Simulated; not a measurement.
# Ir3ScB, a composed functional +U: a self-consistent calculation at fixed positions

Program: an electronic-structure code (development build), plane waves with its own PAW datasets. The cell is strained, with displaced atoms. It was generated, and needn't be a real material.

## Input

Lengths are in Å, energies in eV and positions fractional. Keys for the starting density, mixing and convergence are left out.

```yaml
crystal:
  lattice:
    - [4.104844, -0.060292, -0.030097]
    - [-0.060292, 3.962036, 0.058946]
    - [-0.030097, 0.058946, 3.993437]
  atoms:
    - { symbol: Ir, position: [0.974085, 0.480998, 0.468433] }
    - { symbol: Ir, position: [0.546139, 0.976276, 0.530175] }
    - { symbol: Ir, position: [0.599548, 0.459451, 0.996937] }
    - { symbol: Sc, position: [0.000129, 0.004112, 0.983219] }
    - { symbol: B, position: [0.532485, 0.461416, 0.544212] }
kpoints:
  mp_grid: { grid: [5, 5, 5], shift: [0.5, 0.5, 0.0] }
magnetization:
  spin_polarized: false
scf:
  occupations: { method: fermi_dirac, width: 0.0501 }
  lower_state_search: "off"
hamiltonian:
  pseudopotentials: { kind: paw }
  xc:
    exchange: { pbe: { weight: 1.0, kappa: 1.181, mu: 0.1626 } }
    correlation: pbesol
  hubbard:
    projectors: all-electron-ortho-atomic
    sites: [{ species: Sc, l: d, u_eff: 4.77 }]
basis:
  ecutwfc: 420
```

## Result

- Free energy: -37876.3480 eV per cell, -7575.2696 eV per atom (its zero depends on the PAW datasets)
- Energy extrapolated to zero smearing: -37876.3383 eV per cell
- Valence electrons: 65
- k-points at the start of the run: 63
- Spin: not polarised

Electrons near each atom are the smooth valence density's integral over a sphere (radii in Å: Ir 1.40, Sc 1.40, B 1.15). The spheres may overlap, only waves up to 11 Å⁻¹ are summed, and the values aren't ionic charges.

| Atom | Electrons |
|---|---|
| Ir 1 | 16.70 |
| Ir 2 | 16.60 |
| Ir 3 | 16.80 |
| Sc 4 | 9.92 |
| B 5 | 4.66 |

Eigenvalues of the Hubbard occupation matrices (for one spin):

- Sc 4 3d: 0.15 0.16 0.17 0.18 0.19

Long-wave Fourier components of the smooth valence density, as its integral over the cell times exp(-iG·r), in electrons:

| h k l | d, Å | Re | Im |
|---|---|---|---|
| 1 0 0 | 4.103 | -3.95 | 13.5 |
| 0 0 1 | 3.992 | -6.12 | 1.53 |
| 0 1 0 | 3.959 | -6.18 | -3.44 |
| 1 -1 0 | 2.892 | -4.96 | -4.17 |
| 1 0 -1 | 2.882 | -0.36 | 4.67 |
| 0 1 1 | 2.853 | -2.34 | 1.18 |
| 1 0 1 | 2.841 | -1.18 | -2.31 |
| 1 1 0 | 2.808 | -2.30 | -4.78 |
| 0 1 -1 | 2.771 | -1.63 | -6.04 |
| 1 -1 -1 | 2.378 | 23.5 | -9.12 |
| 1 1 1 | 2.309 | 23.9 | -0.81 |
| 1 -1 1 | 2.308 | 21.6 | -6.66 |
| 1 1 -1 | 2.285 | 24.7 | -2.65 |
| 2 0 0 | 2.052 | 17.2 | -7.16 |

This state isn't known to be the ground state.
